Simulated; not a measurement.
# F2Bi2C2Pd, PBE +U: a self-consistent calculation at fixed positions

Program: an electronic-structure code (development build), plane waves with its own PAW datasets. The cell is a known structure type with other elements put in, at an estimated volume. It was generated, and needn't be a real material.

## Input

Lengths are in Å, energies in eV and positions fractional. Keys for the starting density, mixing and convergence are left out.

```yaml
crystal:
  lattice:
    - [0.0, 4.040399, 0.0]
    - [4.040399, 0.0, 0.0]
    - [2.0202, 2.0202, -6.854322]
  atoms:
    - { symbol: F, position: [0.75, 0.25, 0.5] }
    - { symbol: F, position: [0.25, 0.75, 0.5] }
    - { symbol: Bi, position: [0.3652, 0.3652, 0.2696] }
    - { symbol: Bi, position: [0.6348, 0.6348, 0.7304] }
    - { symbol: C, position: [0.5, 0.0, 0.0] }
    - { symbol: C, position: [0.0, 0.5, 0.0] }
    - { symbol: Pd, position: [0.0, 0.0, 0.0] }
kpoints:
  mp_grid: { grid: [5, 5, 3], shift: [0.5, 0.5, 0.0] }
magnetization:
  spin_polarized: true
scf:
  occupations: { method: fermi_dirac, width: 0.0158 }
hamiltonian:
  pseudopotentials: { kind: paw }
  xc: pbe
  hubbard:
    projectors: all-electron-ortho-atomic
    sites: [{ species: Pd, l: d, u_eff: 2.2 }, { species: F, l: p, u_eff: 0.0 }]
    v: [{ species: [Pd, F], l: [d, p], v: 1.15, r_cut: 4.774 }]
basis:
  ecutwfc: 420
```

## Result

- Free energy: -33877.1984 eV per cell, -4839.5998 eV per atom (its zero depends on the PAW datasets)
- Energy extrapolated to zero smearing: -33877.1969 eV per cell
- Valence electrons: 70
- k-points at the start of the run: 24
- Spin: collinear
- Total spin moment of the cell: about 1.0 μB

Electrons near each atom are the smooth valence density's integral over a sphere (radii in Å: F 0.96, Bi 1.40, C 1.06, Pd 1.40). The spheres may overlap, only waves up to 11 Å⁻¹ are summed, and the values aren't ionic charges. The spin moments are the program's own, from other spheres that don't overlap.

| Atom | Electrons | Spin moment, μB |
|---|---|---|
| F 1 | 6.67 | 0.01 |
| F 2 | 6.67 | 0.01 |
| Bi 3 | 12.51 | 0.03 |
| Bi 4 | 12.51 | 0.03 |
| C 5 | 3.60 | 0.22 |
| C 6 | 3.60 | 0.22 |
| Pd 7 | 17.92 | 0.16 |

Long-wave Fourier components of the smooth valence density, as its integral over the cell times exp(-iG·r), in electrons:

| h k l | d, Å | Re | Im |
|---|---|---|---|
| 0 0 1 | 6.854 | 7.16 | 0.00 |
| 0 1 1 | 3.876 | 0.73 | 0.00 |
| 1 0 1 | 3.876 | 0.73 | 0.00 |
| 0 1 0 | 3.876 | 0.73 | 0.00 |
| 1 0 0 | 3.876 | 0.73 | 0.00 |
| 0 0 2 | 3.427 | 12.4 | 0.00 |
| 0 1 2 | 3.027 | 24.7 | 0.00 |
| 0 1 -1 | 3.027 | 24.7 | 0.00 |
| 1 0 2 | 3.027 | 24.7 | 0.00 |
| 1 0 -1 | 3.027 | 24.7 | 0.00 |
| 1 1 1 | 2.857 | 11.0 | 0.00 |
| 1 -1 0 | 2.857 | 10.9 | 0.00 |
| 1 1 0 | 2.637 | 14.9 | 0.00 |
| 1 1 2 | 2.637 | 14.9 | 0.00 |

This state isn't known to be the ground state.
